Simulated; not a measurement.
# Cs2InNaF6, PBE: a self-consistent calculation at fixed positions

Program: an electronic-structure code (development build), plane waves with its own PAW datasets. The cell is strained, with displaced atoms. It was generated, and needn't be a real material.

## Input

Lengths are in Å, energies in eV and positions fractional. Keys for the starting density, mixing and convergence are left out.

```yaml
crystal:
  lattice:
    - [-0.039613, 4.540836, 4.530747]
    - [4.51544, 0.021414, 4.469719]
    - [4.577497, 4.541865, -0.040642]
  atoms:
    - { symbol: Cs, position: [0.248808, 0.25968, 0.249687] }
    - { symbol: Cs, position: [0.739379, 0.784901, 0.759451] }
    - { symbol: In, position: [0.999673, 0.010563, 0.965772] }
    - { symbol: Na, position: [0.495876, 0.500835, 0.481361] }
    - { symbol: F, position: [0.748565, 0.235384, 0.222934] }
    - { symbol: F, position: [0.240839, 0.779749, 0.218953] }
    - { symbol: F, position: [0.222498, 0.736476, 0.820125] }
    - { symbol: F, position: [0.758233, 0.247088, 0.766732] }
    - { symbol: F, position: [0.231343, 0.244092, 0.750927] }
    - { symbol: F, position: [0.757884, 0.777902, 0.233393] }
kpoints:
  mp_grid: { grid: [4, 4, 4], shift: [0.5, 0.5, 0.0] }
magnetization:
  spin_polarized: false
scf:
  occupations: { method: fermi_dirac }
  lower_state_search: "off"
hamiltonian:
  pseudopotentials: { kind: paw }
  xc: pbe
basis:
  ecutwfc: 420
```

## Result

- Free energy: -23286.1835 eV per cell, -2328.6184 eV per atom (its zero depends on the PAW datasets)
- Energy extrapolated to zero smearing: -23286.1835 eV per cell
- Valence electrons: 82
- k-points at the start of the run: 32
- Spin: not polarised

Electrons near each atom are the smooth valence density's integral over a sphere (radii in Å: Cs 1.40, In 1.40, Na 1.40, F 0.96). The spheres may overlap, only waves up to 11 Å⁻¹ are summed, and the values aren't ionic charges.

| Atom | Electrons |
|---|---|
| Cs 1 | 6.70 |
| Cs 2 | 6.70 |
| In 3 | 11.70 |
| Na 4 | 8.25 |
| F 5 | 6.68 |
| F 6 | 6.68 |
| F 7 | 6.73 |
| F 8 | 6.72 |
| F 9 | 6.70 |
| F 10 | 6.69 |

Long-wave Fourier components of the smooth valence density, as its integral over the cell times exp(-iG·r), in electrons:

| h k l | d, Å | Re | Im |
|---|---|---|---|
| 0 0 1 | 5.281 | 9.31 | 0.72 |
| 1 0 0 | 5.279 | 5.01 | -0.04 |
| 1 1 1 | 5.218 | 7.54 | 0.62 |
| 0 1 0 | 5.186 | 6.13 | -0.95 |
| 0 1 1 | 4.565 | 20.0 | 3.88 |
| 1 0 1 | 4.531 | 19.0 | 2.98 |
| 1 1 0 | 4.520 | 19.3 | 2.32 |
| 1 0 -1 | 3.248 | 11.2 | -4.55 |
| 1 1 2 | 3.224 | 11.2 | 5.00 |
| 1 -1 0 | 3.208 | 10.0 | 2.11 |
| 2 1 1 | 3.207 | 10.0 | 3.05 |
| 0 1 -1 | 3.192 | 9.47 | 1.43 |
| 1 2 1 | 3.177 | 10.2 | -2.44 |
| 0 1 2 | 2.768 | -4.29 | 2.30 |

This state isn't known to be the ground state.
